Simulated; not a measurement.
# TiB3, r2SCAN: a self-consistent calculation at fixed positions

Program: an electronic-structure code (development build), plane waves with its own PAW datasets. The cell is a known structure type with other elements put in, then strained and with its atoms displaced. It was generated, and needn't be a real material.

## Input

Lengths are in Å, energies in eV and positions fractional. Keys for the starting density, mixing and convergence are left out.

```yaml
crystal:
  lattice:
    - [3.178615, -0.012257, -0.006075]
    - [-0.012257, 3.149129, 0.01779]
    - [-0.006075, 0.01779, 3.170524]
  atoms:
    - { symbol: Ti, position: [0.964492, 0.023499, 0.990458] }
    - { symbol: B, position: [0.032142, 0.512169, 0.479916] }
    - { symbol: B, position: [0.554869, 0.012936, 0.526111] }
    - { symbol: B, position: [0.440702, 0.464773, 0.981663] }
kpoints:
  mp_grid: { grid: [6, 6, 6], shift: [0.5, 0.5, 0.5] }
magnetization:
  spin_polarized: false
scf:
  occupations: { method: cold, width: 0.0304 }
  lower_state_search: "off"
hamiltonian:
  pseudopotentials: { kind: paw }
  xc: r2scan
basis:
  ecutwfc: 500
```

## Result

- Free energy: -2972.4275 eV per cell, -743.1069 eV per atom (its zero depends on the PAW datasets)
- Energy extrapolated to zero smearing: -2972.4276 eV per cell
- Valence electrons: 21
- k-points at the start of the run: 108
- Spin: not polarised

Electrons near each atom are the smooth valence density's integral over a sphere (radii in Å: Ti 1.40, B 1.15). The spheres may overlap, only waves up to 11 Å⁻¹ are summed, and the values aren't ionic charges.

| Atom | Electrons |
|---|---|
| Ti 1 | 12.27 |
| B 2 | 2.96 |
| B 3 | 3.01 |
| B 4 | 3.01 |

Long-wave Fourier components of the smooth valence density, as its integral over the cell times exp(-iG·r), in electrons:

| h k l | d, Å | Re | Im |
|---|---|---|---|
| 1 0 0 | 3.179 | 6.28 | 1.44 |
| 0 0 1 | 3.170 | 6.33 | 0.70 |
| 0 1 0 | 3.149 | 6.22 | -1.50 |
| 1 0 -1 | 2.249 | 4.83 | 0.80 |
| 0 1 1 | 2.247 | 4.89 | -0.53 |
| 1 -1 0 | 2.246 | 4.49 | 2.47 |
| 1 0 1 | 2.240 | 4.56 | 0.86 |
| 1 1 0 | 2.228 | 4.75 | 1.37 |
| 0 1 -1 | 2.222 | 4.65 | -1.47 |
| 1 -1 -1 | 1.842 | 5.01 | 1.16 |
| 1 1 1 | 1.828 | 4.86 | 0.53 |
| 1 -1 1 | 1.823 | 4.63 | 1.64 |
| 1 1 -1 | 1.819 | 4.97 | 0.01 |
| 2 0 0 | 1.589 | 3.11 | 1.28 |

This state isn't known to be the ground state.
